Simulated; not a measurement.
# Se4Au2Mo2, ωPBEh: a self-consistent calculation at fixed positions

Program: an electronic-structure code (development build), plane waves with its own PAW datasets. The cell is a known structure type with other elements put in, then strained and with its atoms displaced. It was generated, and needn't be a real material.

## Input

Lengths are in Å, energies in eV and positions fractional. Keys for the starting density, mixing and convergence are left out.

```yaml
crystal:
  lattice:
    - [3.704303, -0.01196, -0.003273]
    - [1.869805, -5.467392, -0.01089]
    - [0.007142, -0.013682, -7.960025]
  atoms:
    - { symbol: Se, position: [0.550995, 0.787374, 0.930252] }
    - { symbol: Se, position: [0.442697, 0.248798, 0.454783] }
    - { symbol: Se, position: [0.386197, 0.256154, 0.049759] }
    - { symbol: Se, position: [0.59906, 0.760155, 0.569654] }
    - { symbol: Au, position: [0.145103, 0.780274, 0.76572] }
    - { symbol: Au, position: [0.896213, 0.169464, 0.213556] }
    - { symbol: Mo, position: [0.860932, 0.332155, 0.778667] }
    - { symbol: Mo, position: [0.0943, 0.658135, 0.232887] }
kpoints:
  mp_grid: { grid: [3, 2, 1], shift: [0, 0, 0] }
magnetization:
  spin_polarized: false
scf:
  occupations: { method: fermi_dirac, width: 0.0375 }
hamiltonian:
  pseudopotentials: { kind: paw }
  xc: wpbeh
basis:
  ecutwfc: 420
```

## Result

The hybrid ran on the mesh above. Its free energy and density were then corrected to a 5×4×3 mesh, by adding the change that a PBE run showed between the two meshes.

- Free energy: -58063.9560 eV per cell, -7257.9945 eV per atom (its zero depends on the PAW datasets)
- Valence electrons: 130
- k-points at the start of the run: 4
- Spin: not polarised

Electrons near each atom are the smooth valence density's integral over a sphere (radii in Å: Se 1.40, Au 1.40, Mo 1.40). The spheres may overlap, only waves up to 11 Å⁻¹ are summed, and the values aren't ionic charges.

| Atom | Electrons |
|---|---|
| Se 1 | 15.93 |
| Se 2 | 14.93 |
| Se 3 | 15.53 |
| Se 4 | 15.20 |
| Au 5 | 18.67 |
| Au 6 | 18.23 |
| Mo 7 | 12.20 |
| Mo 8 | 12.19 |

Long-wave Fourier components of the smooth valence density, as its integral over the cell times exp(-iG·r), in electrons:

| h k l | d, Å | Re | Im |
|---|---|---|---|
| 0 0 1 | 7.960 | 9.17 | 4.11 |
| 0 1 0 | 5.461 | 2.65 | 0.91 |
| 0 1 1 | 4.511 | -26.9 | -4.29 |
| 0 1 -1 | 4.496 | 30.6 | -0.42 |
| 0 0 2 | 3.980 | -8.13 | -2.73 |
| 1 1 0 | 3.515 | 1.61 | 2.27 |
| 1 0 0 | 3.501 | -9.50 | -1.87 |
| 0 1 2 | 3.222 | -1.23 | -7.57 |
| 1 1 1 | 3.219 | 21.1 | -3.20 |
| 1 1 -1 | 3.212 | -16.2 | -3.90 |
| 0 1 -2 | 3.211 | 5.82 | -5.72 |
| 1 0 1 | 3.205 | 3.86 | -11.1 |
| 1 0 -1 | 3.204 | 6.69 | 1.89 |
| 0 2 0 | 2.731 | -60.9 | 1.05 |

This state isn't known to be the ground state.
